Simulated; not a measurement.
# HoNi2Sb2, a composed functional: a self-consistent calculation at fixed positions

Program: an electronic-structure code (development build), plane waves with its own PAW datasets. The cell is a known structure type with other elements put in, then strained and with its atoms displaced. It was generated, and needn't be a real material.

## Input

Lengths are in Å, energies in eV and positions fractional. Keys for the starting density, mixing and convergence are left out.

```yaml
crystal:
  lattice:
    - [-0.056598, 4.152935, -0.041764]
    - [4.077914, -0.056598, 0.097114]
    - [1.892836, 2.098838, -5.24746]
  atoms:
    - { symbol: Ho, position: [0.011546, 0.004389, 0.986339] }
    - { symbol: Ni, position: [0.759538, 0.2589, 0.488378] }
    - { symbol: Ni, position: [0.239586, 0.739371, 0.504547] }
    - { symbol: Sb, position: [0.35942, 0.376456, 0.265484] }
    - { symbol: Sb, position: [0.631946, 0.602223, 0.735308] }
kpoints:
  mp_grid: { grid: [5, 5, 4], shift: [0.5, 0.0, 0.0] }
magnetization:
  spin_polarized: false
scf:
  occupations: { method: fermi_dirac }
  lower_state_search: standard
hamiltonian:
  pseudopotentials: { kind: paw }
  xc: { exchange: r2scan, correlation: pbe }
basis:
  ecutwfc: 500
```

## Result

- Free energy: -36015.1360 eV per cell, -7203.0272 eV per atom (its zero depends on the PAW datasets)
- Energy extrapolated to zero smearing: -36014.9300 eV per cell
- Valence electrons: 87
- k-points at the start of the run: 51
- Spin: not polarised

Electrons near each atom are the smooth valence density's integral over a sphere (radii in Å: Ho 1.40, Ni 1.38, Sb 1.40). The spheres may overlap, only waves up to 11 Å⁻¹ are summed, and the values aren't ionic charges.

| Atom | Electrons |
|---|---|
| Ho 1 | 18.90 |
| Ni 2 | 18.17 |
| Ni 3 | 18.14 |
| Sb 4 | 13.56 |
| Sb 5 | 13.58 |

Long-wave Fourier components of the smooth valence density, as its integral over the cell times exp(-iG·r), in electrons:

| h k l | d, Å | Re | Im |
|---|---|---|---|
| 0 0 1 | 5.270 | -17.3 | 0.81 |
| 1 0 1 | 3.887 | 0.63 | -0.17 |
| 0 1 0 | 3.860 | -2.31 | -1.53 |
| 1 0 0 | 3.838 | 3.61 | -1.51 |
| 0 1 1 | 3.743 | 3.72 | 0.13 |
| 1 -1 0 | 2.947 | 3.46 | -1.23 |
| 1 1 1 | 2.869 | 3.27 | 0.56 |
| 0 1 -1 | 2.723 | 27.2 | -0.67 |
| 1 0 2 | 2.707 | 24.3 | 1.48 |
| 1 0 -1 | 2.657 | 22.3 | -1.52 |
| 0 0 2 | 2.635 | 21.8 | 3.32 |
| 1 -1 1 | 2.625 | 38.6 | 0.97 |
| 0 1 2 | 2.602 | 26.6 | 2.63 |
| 1 1 0 | 2.541 | 36.8 | -0.99 |

This state isn't known to be the ground state.
